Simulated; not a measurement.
# Rh4Ga12, r2SCAN: a self-consistent calculation at fixed positions

Program: an electronic-structure code (development build), plane waves with its own PAW datasets. The cell is disordered. It was generated, and needn't be a real material.

## Input

Lengths are in Å, energies in eV and positions fractional. Keys for the starting density, mixing and convergence are left out.

```yaml
crystal:
  lattice:
    - [7.015039, 1.37982, -0.165784]
    - [0.063749, 6.212153, -1.03793]
    - [-0.943292, -0.081057, 6.500141]
  atoms:
    - { symbol: Rh, position: [0.446297, 0.904674, 0.899866] }
    - { symbol: Rh, position: [0.810861, 0.979598, 0.589474] }
    - { symbol: Rh, position: [0.035272, 0.2849, 0.794108] }
    - { symbol: Rh, position: [0.774686, 0.698742, 0.214149] }
    - { symbol: Ga, position: [0.131585, 0.46846, 0.1833] }
    - { symbol: Ga, position: [0.680668, 0.515417, 0.820725] }
    - { symbol: Ga, position: [0.399411, 0.764449, 0.24189] }
    - { symbol: Ga, position: [0.954967, 0.756234, 0.909675] }
    - { symbol: Ga, position: [0.298305, 0.545249, 0.895449] }
    - { symbol: Ga, position: [0.027729, 0.084334, 0.184861] }
    - { symbol: Ga, position: [0.711231, 0.383809, 0.410298] }
    - { symbol: Ga, position: [0.029989, 0.579638, 0.543958] }
    - { symbol: Ga, position: [0.423548, 0.18275, 0.292009] }
    - { symbol: Ga, position: [0.478411, 0.212778, 0.689585] }
    - { symbol: Ga, position: [0.221995, 0.973421, 0.535944] }
    - { symbol: Ga, position: [0.38879, 0.57219, 0.542513] }
kpoints:
  mp_grid: { grid: [3, 3, 3], shift: [0.0, 0.0, 0.5] }
magnetization:
  spin_polarized: false
scf:
  occupations: { method: gaussian, width: 0.1896 }
  lower_state_search: "off"
hamiltonian:
  pseudopotentials: { kind: paw }
  xc: r2scan
basis:
  ecutwfc: 500
```

## Result

- Free energy: -71142.8998 eV per cell, -4446.4312 eV per atom (its zero depends on the PAW datasets)
- Energy extrapolated to zero smearing: -71142.8284 eV per cell
- Valence electrons: 224
- k-points at the start of the run: 14
- Spin: not polarised

Electrons near each atom are the smooth valence density's integral over a sphere (radii in Å: Rh 1.40, Ga 1.40). The spheres may overlap, only waves up to 11 Å⁻¹ are summed, and the values aren't ionic charges.

| Atom | Electrons |
|---|---|
| Rh 1 | 16.11 |
| Rh 2 | 16.09 |
| Rh 3 | 16.19 |
| Rh 4 | 16.17 |
| Ga 5 | 12.24 |
| Ga 6 | 12.13 |
| Ga 7 | 12.23 |
| Ga 8 | 12.16 |
| Ga 9 | 12.36 |
| Ga 10 | 11.89 |
| Ga 11 | 12.02 |
| Ga 12 | 12.22 |
| Ga 13 | 12.11 |
| Ga 14 | 12.32 |
| Ga 15 | 12.18 |
| Ga 16 | 12.46 |

Long-wave Fourier components of the smooth valence density, as the integral over the cell of the density times exp(-iG·r), in electrons:

| h k l | d, Å | Re | Im |
|---|---|---|---|
| 1 0 0 | 6.937 | 1.10 | -11.2 |
| 0 0 1 | 6.406 | -10.1 | 10.0 |
| 0 1 0 | 6.098 | -13.7 | 12.4 |
| 1 0 -1 | 5.059 | 5.45 | -5.82 |
| 1 1 0 | 5.053 | -10.3 | -3.26 |
| 0 1 -1 | 4.785 | -13.3 | 15.7 |
| 1 1 -1 | 4.478 | -10.4 | -18.8 |
| 1 0 1 | 4.418 | 4.31 | -6.37 |
| 1 -1 0 | 4.219 | 0.80 | -0.15 |
| 0 1 1 | 4.123 | 4.03 | 13.4 |
| 1 1 1 | 3.599 | -26.2 | -5.58 |
| 1 -1 1 | 3.557 | -0.95 | 8.84 |
| 1 -1 -1 | 3.491 | 7.30 | 20.0 |
| 2 0 0 | 3.468 | 13.3 | 22.6 |

This state isn't known to be the ground state.
